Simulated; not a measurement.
# Ru2O6Y2, PBE: a self-consistent calculation at fixed positions

Program: an electronic-structure code (development build), plane waves with its own PAW datasets. The cell is a known structure type with other elements put in, at an estimated volume. It was generated, and needn't be a real material.

## Input

Lengths are in Å, energies in eV and positions fractional. Keys for the starting density, mixing and convergence are left out.

```yaml
crystal:
  lattice:
    - [4.06140701, 0.0, 0.0]
    - [0.0, 4.06140701, 0.0]
    - [0.0, 0.0, 8.12281403]
  atoms:
    - { symbol: Ru, position: [0.0, 0.0, 0.0], spin: 5.0 }
    - { symbol: Ru, position: [0.0, 0.0, 0.5], spin: 5.0 }
    - { symbol: O, position: [0.5, 0.0, 0.0] }
    - { symbol: O, position: [0.5, 0.0, 0.5] }
    - { symbol: O, position: [0.0, 0.5, 0.0] }
    - { symbol: O, position: [0.0, 0.5, 0.5] }
    - { symbol: O, position: [0.0, 0.0, 0.25] }
    - { symbol: O, position: [0.0, 0.0, 0.75] }
    - { symbol: "Y", position: [0.5, 0.5, 0.25] }
    - { symbol: "Y", position: [0.5, 0.5, 0.75] }
kpoints:
  mp_grid: { grid: [5, 5, 3], shift: [0.5, 0.5, 0.0] }
magnetization:
  spin_polarized: true
scf:
  occupations: { method: fermi_dirac, width: 0.0337 }
hamiltonian:
  pseudopotentials: { kind: paw }
  xc: pbe
basis:
  ecutwfc: 420
```

## Result

- Free energy: -22860.5988 eV per cell, -2286.0599 eV per atom (its zero depends on the PAW datasets)
- Energy extrapolated to zero smearing: -22860.5844 eV per cell
- Valence electrons: 90
- k-points at the start of the run: 12
- Spin: collinear
- Total spin moment of the cell: about 2.0 μB

Electrons near each atom are the smooth valence density's integral over a sphere (radii in Å: Ru 1.40, O 0.95, Y 1.40). The spheres may overlap, only waves up to 11 Å⁻¹ are summed, and the values aren't ionic charges. The spin moments are the program's own, from other spheres that don't overlap.

| Atom | Electrons | Spin moment, μB |
|---|---|---|
| Ru 1 | 15.56 | 0.61 |
| Ru 2 | 15.56 | 0.61 |
| O 3 | 5.64 | 0.06 |
| O 4 | 5.64 | 0.06 |
| O 5 | 5.64 | 0.06 |
| O 6 | 5.64 | 0.06 |
| O 7 | 5.65 | 0.06 |
| O 8 | 5.65 | 0.06 |
| Y 9 | 8.48 | 0.00 |
| Y 10 | 8.48 | 0.00 |

Long-wave Fourier components of the smooth valence density, as the integral over the cell of the density times exp(-iG·r), in electrons:

| h k l | d, Å | Re | Im |
|---|---|---|---|
| 0 0 2 | 4.061 | 20.4 | 0.00 |
| 0 1 0 | 4.061 | 20.4 | 0.00 |
| 1 0 0 | 4.061 | 20.4 | 0.00 |
| 0 1 2 | 2.872 | 19.4 | 0.00 |
| 0 1 -2 | 2.872 | 19.4 | 0.00 |
| 1 0 2 | 2.872 | 19.4 | 0.00 |
| 1 0 -2 | 2.872 | 19.4 | 0.00 |
| 1 1 0 | 2.872 | 19.4 | 0.00 |
| 1 -1 0 | 2.872 | 19.4 | 0.00 |
| 1 1 2 | 2.345 | -14.6 | 0.00 |
| 1 1 -2 | 2.345 | -14.6 | 0.00 |
| 1 -1 2 | 2.345 | -14.6 | 0.00 |
| 1 -1 -2 | 2.345 | -14.6 | 0.00 |
| 0 0 4 | 2.031 | 35.9 | 0.00 |

This state isn't known to be the ground state.
